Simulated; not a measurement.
# Se2O2Br2, a composed functional: a self-consistent calculation at fixed positions

Program: an electronic-structure code (development build), plane waves with its own PAW datasets. The cell is a known structure type with other elements put in, then strained and with its atoms displaced. It was generated, and needn't be a real material.

## Input

Lengths are in Å, energies in eV and positions fractional. Keys for the starting density, mixing and convergence are left out.

```yaml
crystal:
  lattice:
    - [4.055722, 0.015494, -0.230143]
    - [0.015494, 4.076639, 0.054568]
    - [-0.433221, 0.102718, 7.78352]
  atoms:
    - { symbol: Se, position: [0.996565, 0.502804, 0.162072] }
    - { symbol: Se, position: [0.502871, 0.998585, 0.843896] }
    - { symbol: O, position: [0.991699, 0.001947, 0.001567] }
    - { symbol: O, position: [0.503163, 0.505643, 0.000618] }
    - { symbol: Br, position: [0.001377, 0.498297, 0.639637] }
    - { symbol: Br, position: [0.500592, 0.987081, 0.360579] }
kpoints:
  mp_grid: { grid: [5, 5, 3], shift: [0.5, 0.5, 0.0] }
magnetization:
  spin_polarized: false
scf:
  occupations: { method: cold, width: 0.1118 }
  lower_state_search: "off"
hamiltonian:
  pseudopotentials: { kind: paw }
  xc:
    exchange: { pbe: { weight: 1.0, kappa: 1.15, mu: 0.1872 } }
    correlation: pbe
basis:
  ecutwfc: 420
```

## Result

- Free energy: -17571.4597 eV per cell, -2928.5766 eV per atom (its zero depends on the PAW datasets)
- Energy extrapolated to zero smearing: -17571.4608 eV per cell
- Valence electrons: 58
- k-points at the start of the run: 38
- Spin: not polarised

Electrons near each atom are the smooth valence density's integral over a sphere (radii in Å: Se 1.40, O 0.95, Br 1.40). The spheres may overlap, only waves up to 11 Å⁻¹ are summed, and the values aren't ionic charges.

| Atom | Electrons |
|---|---|
| Se 1 | 14.34 |
| Se 2 | 14.35 |
| O 3 | 5.33 |
| O 4 | 5.33 |
| Br 5 | 5.89 |
| Br 6 | 5.88 |

Long-wave Fourier components of the smooth valence density, as its integral over the cell times exp(-iG·r), in electrons:

| h k l | d, Å | Re | Im |
|---|---|---|---|
| 0 0 1 | 7.744 | 19.6 | -0.37 |
| 0 1 0 | 4.075 | -0.02 | 0.74 |
| 1 0 0 | 4.037 | 0.00 | 0.80 |
| 0 0 2 | 3.872 | -1.72 | 0.23 |
| 1 0 -1 | 3.756 | -0.46 | 14.7 |
| 0 1 1 | 3.648 | 0.74 | 14.1 |
| 0 1 -1 | 3.567 | 0.02 | -13.9 |
| 1 0 1 | 3.425 | -0.29 | -13.4 |
| 1 0 -2 | 2.966 | -0.73 | 24.7 |
| 1 1 0 | 2.882 | -17.6 | -0.22 |
| 1 -1 0 | 2.854 | -17.4 | 0.47 |
| 0 1 2 | 2.846 | 0.56 | 23.5 |
| 0 1 -2 | 2.770 | 0.83 | -23.1 |
| 1 -1 -1 | 2.768 | 0.76 | -0.03 |

This state isn't known to be the ground state.
